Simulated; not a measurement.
# Os2V6, a composed functional: a self-consistent calculation at fixed positions

Program: an electronic-structure code (development build), plane waves with its own PAW datasets. The cell is a known structure type with other elements put in, at an estimated volume. It was generated, and needn't be a real material.

## Input

Lengths are in Å, energies in eV and positions fractional. Keys for the starting density, mixing and convergence are left out.

```yaml
crystal:
  lattice:
    - [4.735626, 0.0, 0.0]
    - [0.0, 4.735626, 0.0]
    - [0.0, 0.0, 4.735626]
  atoms:
    - { symbol: Os, position: [0.0, 0.0, 0.0] }
    - { symbol: Os, position: [0.5, 0.5, 0.5] }
    - { symbol: V, position: [0.25, 0.0, 0.5] }
    - { symbol: V, position: [0.5, 0.75, 0.0] }
    - { symbol: V, position: [0.75, 0.0, 0.5] }
    - { symbol: V, position: [0.5, 0.25, 0.0] }
    - { symbol: V, position: [0.0, 0.5, 0.75] }
    - { symbol: V, position: [0.0, 0.5, 0.25] }
kpoints:
  mp_grid: { grid: [2, 2, 2], shift: [0, 0, 0] }
magnetization:
  spin_polarized: false
scf:
  occupations: { method: fermi_dirac, width: 0.0481 }
hamiltonian:
  pseudopotentials: { kind: paw }
  xc:
    exchange: pbe
    correlation: pbe
    exx: { coeff: 0.21, omega: 0.258 }
basis:
  ecutwfc: 420
```

## Result

The hybrid ran on the mesh above. Its free energy and density were then corrected to a 4×4×4 mesh, by adding the change that a PBE run showed between the two meshes.

- Free energy: -40241.4893 eV per cell, -5030.1862 eV per atom (its zero depends on the PAW datasets)
- Valence electrons: 110
- k-points at the start of the run: 4
- Spin: not polarised

Electrons near each atom are the smooth valence density's integral over a sphere (radii in Å: Os 1.40, V 1.40). The spheres may overlap, only waves up to 11 Å⁻¹ are summed, and the values aren't ionic charges.

| Atom | Electrons |
|---|---|
| Os 1 | 15.19 |
| Os 2 | 15.19 |
| V 3 | 12.66 |
| V 4 | 12.66 |
| V 5 | 12.66 |
| V 6 | 12.66 |
| V 7 | 12.66 |
| V 8 | 12.66 |

Long-wave Fourier components of the smooth valence density, as its integral over the cell times exp(-iG·r), in electrons:

| h k l | d, Å | Re | Im |
|---|---|---|---|
| 0 1 1 | 3.349 | 2.17 | 0.00 |
| 0 1 -1 | 3.349 | 2.17 | 0.00 |
| 1 0 1 | 3.349 | 2.17 | 0.00 |
| 1 0 -1 | 3.349 | 2.17 | 0.00 |
| 1 1 0 | 3.349 | 2.17 | 0.00 |
| 1 -1 0 | 3.349 | 2.17 | 0.00 |
| 0 0 2 | 2.368 | 27.1 | 0.00 |
| 0 2 0 | 2.368 | 27.1 | 0.00 |
| 2 0 0 | 2.368 | 27.1 | 0.00 |
| 0 1 2 | 2.118 | 24.0 | 0.00 |
| 0 1 -2 | 2.118 | 24.0 | 0.00 |
| 0 2 1 | 2.118 | -24.0 | 0.00 |
| 0 2 -1 | 2.118 | -24.0 | 0.00 |
| 1 0 2 | 2.118 | -24.0 | 0.00 |

This state isn't known to be the ground state.
